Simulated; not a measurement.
# O4F4Sb4, PBE: a self-consistent calculation at fixed positions

Program: an electronic-structure code (development build), plane waves with its own PAW datasets. The cell is a slab in vacuum. It was generated, and needn't be a real material.

## Input

Lengths are in Å, energies in eV and positions fractional. Keys for the starting density, mixing and convergence are left out.

```yaml
crystal:
  lattice:
    - [8.832275, 0.0, 0.0]
    - [0.111918, 4.122604, 0.0]
    - [0.0, 0.0, 17.710007]
  atoms:
    - { symbol: O, position: [0.053528, 0.721602, 0.070312] }
    - { symbol: O, position: [0.466201, 0.199317, 0.233854] }
    - { symbol: O, position: [0.556244, 0.757504, 0.180436] }
    - { symbol: O, position: [0.947222, 0.273318, 0.011634] }
    - { symbol: F, position: [0.267489, 0.241926, 0.05973] }
    - { symbol: F, position: [0.218586, 0.681815, 0.214466] }
    - { symbol: F, position: [0.739644, 0.182977, 0.1797] }
    - { symbol: F, position: [0.742169, 0.731957, 0.042812] }
    - { symbol: Sb, position: [0.056604, 0.235563, 0.114477] }
    - { symbol: Sb, position: [0.393006, 0.71589, 0.27193] }
    - { symbol: Sb, position: [0.555931, 0.224908, 0.151179] }
    - { symbol: Sb, position: [0.916956, 0.707868, 0.286483] }
kpoints:
  mp_grid: { grid: [2, 5, 1], shift: [0.0, 0.0, 0.0] }
magnetization:
  spin_polarized: false
scf:
  occupations: { method: fermi_dirac }
  lower_state_search: "off"
hamiltonian:
  pseudopotentials: { kind: paw }
  xc: pbe
basis:
  ecutwfc: 420
```

## Result

- Free energy: -31425.2616 eV per cell, -2618.7718 eV per atom (its zero depends on the PAW datasets)
- Energy extrapolated to zero smearing: -31425.0262 eV per cell
- Valence electrons: 112
- k-points at the start of the run: 6
- Spin: not polarised

Electrons near each atom are the smooth valence density's integral over a sphere (radii in Å: O 0.95, F 0.96, Sb 1.40). The spheres may overlap, only waves up to 11 Å⁻¹ are summed, and the values aren't ionic charges.

| Atom | Electrons |
|---|---|
| O 1 | 5.40 |
| O 2 | 5.97 |
| O 3 | 5.70 |
| O 4 | 5.26 |
| F 5 | 6.61 |
| F 6 | 6.75 |
| F 7 | 6.88 |
| F 8 | 6.44 |
| Sb 9 | 12.99 |
| Sb 10 | 13.23 |
| Sb 11 | 14.74 |
| Sb 12 | 12.73 |

Long-wave Fourier components of the smooth valence density, as its integral over the cell times exp(-iG·r), in electrons:

| h k l | d, Å | Re | Im |
|---|---|---|---|
| 0 0 1 | 17.710 | 46.7 | -81.9 |
| 0 0 2 | 8.855 | -27.6 | -44.1 |
| 1 0 0 | 8.829 | 0.90 | -0.66 |
| 1 0 1 | 7.902 | 5.35 | 9.56 |
| 1 0 -1 | 7.902 | 9.49 | -6.83 |
| 1 0 2 | 6.252 | 21.0 | 5.46 |
| 1 0 -2 | 6.252 | 20.3 | 0.39 |
| 0 0 3 | 5.903 | -9.07 | 3.47 |
| 1 0 3 | 4.907 | 20.3 | -18.6 |
| 1 0 -3 | 4.907 | 17.6 | 15.4 |
| 0 0 4 | 4.428 | 10.9 | -11.0 |
| 2 0 0 | 4.415 | 17.7 | 2.34 |
| 2 0 1 | 4.283 | 8.34 | -30.0 |
| 2 0 -1 | 4.283 | -0.94 | 1.29 |

This state isn't known to be the ground state.
